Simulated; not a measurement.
# In2N2P, PBE: a self-consistent calculation at fixed positions

Program: an electronic-structure code (development build), plane waves with its own PAW datasets. The cell is a crystal's, with a point defect. It was generated, and needn't be a real material.

## Input

Lengths are in Å, energies in eV and positions fractional. Keys for the starting density, mixing and convergence are left out.

```yaml
crystal:
  lattice:
    - [3.814527, -0.004436, -0.013145]
    - [-1.911105, 3.255153, 0.013772]
    - [-0.021182, 0.013396, 6.18255]
  atoms:
    - { symbol: In, position: [0.290551, 0.613943, 0.01918] }
    - { symbol: In, position: [0.663399, 0.321106, 0.503707] }
    - { symbol: "N", position: [0.300631, 0.57633, 0.33783] }
    - { symbol: "N", position: [0.588151, 0.291488, 0.871815] }
    - { symbol: P, position: [0.968078, 0.95544, 0.819299] }
kpoints:
  mp_grid: { grid: [6, 6, 3], shift: [0.5, 0.5, 0.0] }
magnetization:
  spin_polarized: false
scf:
  occupations: { method: gaussian, width: 0.2873 }
  lower_state_search: "off"
hamiltonian:
  pseudopotentials: { kind: paw }
  xc: pbe
basis:
  ecutwfc: 420
```

## Result

- Free energy: -12714.4593 eV per cell, -2542.8919 eV per atom (its zero depends on the PAW datasets)
- Energy extrapolated to zero smearing: -12714.4242 eV per cell
- Valence electrons: 41
- k-points at the start of the run: 54
- Spin: not polarised

Electrons near each atom are the smooth valence density's integral over a sphere (radii in Å: In 1.40, N 1.02, P 1.39). The spheres may overlap, only waves up to 11 Å⁻¹ are summed, and the values aren't ionic charges.

| Atom | Electrons |
|---|---|
| In 1 | 11.93 |
| In 2 | 11.36 |
| N 3 | 4.72 |
| N 4 | 4.76 |
| P 5 | 4.84 |

Long-wave Fourier components of the smooth valence density, as its integral over the cell times exp(-iG·r), in electrons:

| h k l | d, Å | Re | Im |
|---|---|---|---|
| 0 0 1 | 6.182 | 2.28 | 1.79 |
| 1 -1 0 | 3.294 | -7.55 | 0.56 |
| 1 0 0 | 3.287 | -8.30 | -2.09 |
| 0 1 0 | 3.253 | -11.6 | -3.15 |
| 0 0 2 | 3.091 | 12.4 | 5.84 |
| 1 -1 -1 | 2.917 | -5.06 | 7.13 |
| 1 0 -1 | 2.907 | 6.51 | -10.8 |
| 1 0 1 | 2.898 | -4.00 | -9.76 |
| 1 -1 1 | 2.897 | 7.18 | 10.2 |
| 0 1 1 | 2.884 | 3.18 | 12.4 |
| 0 1 -1 | 2.874 | -4.56 | 4.58 |
| 1 -1 -2 | 2.263 | -6.87 | -0.93 |
| 1 0 -2 | 2.256 | -3.95 | 2.26 |
| 1 0 2 | 2.248 | -4.56 | -1.36 |

This state isn't known to be the ground state.
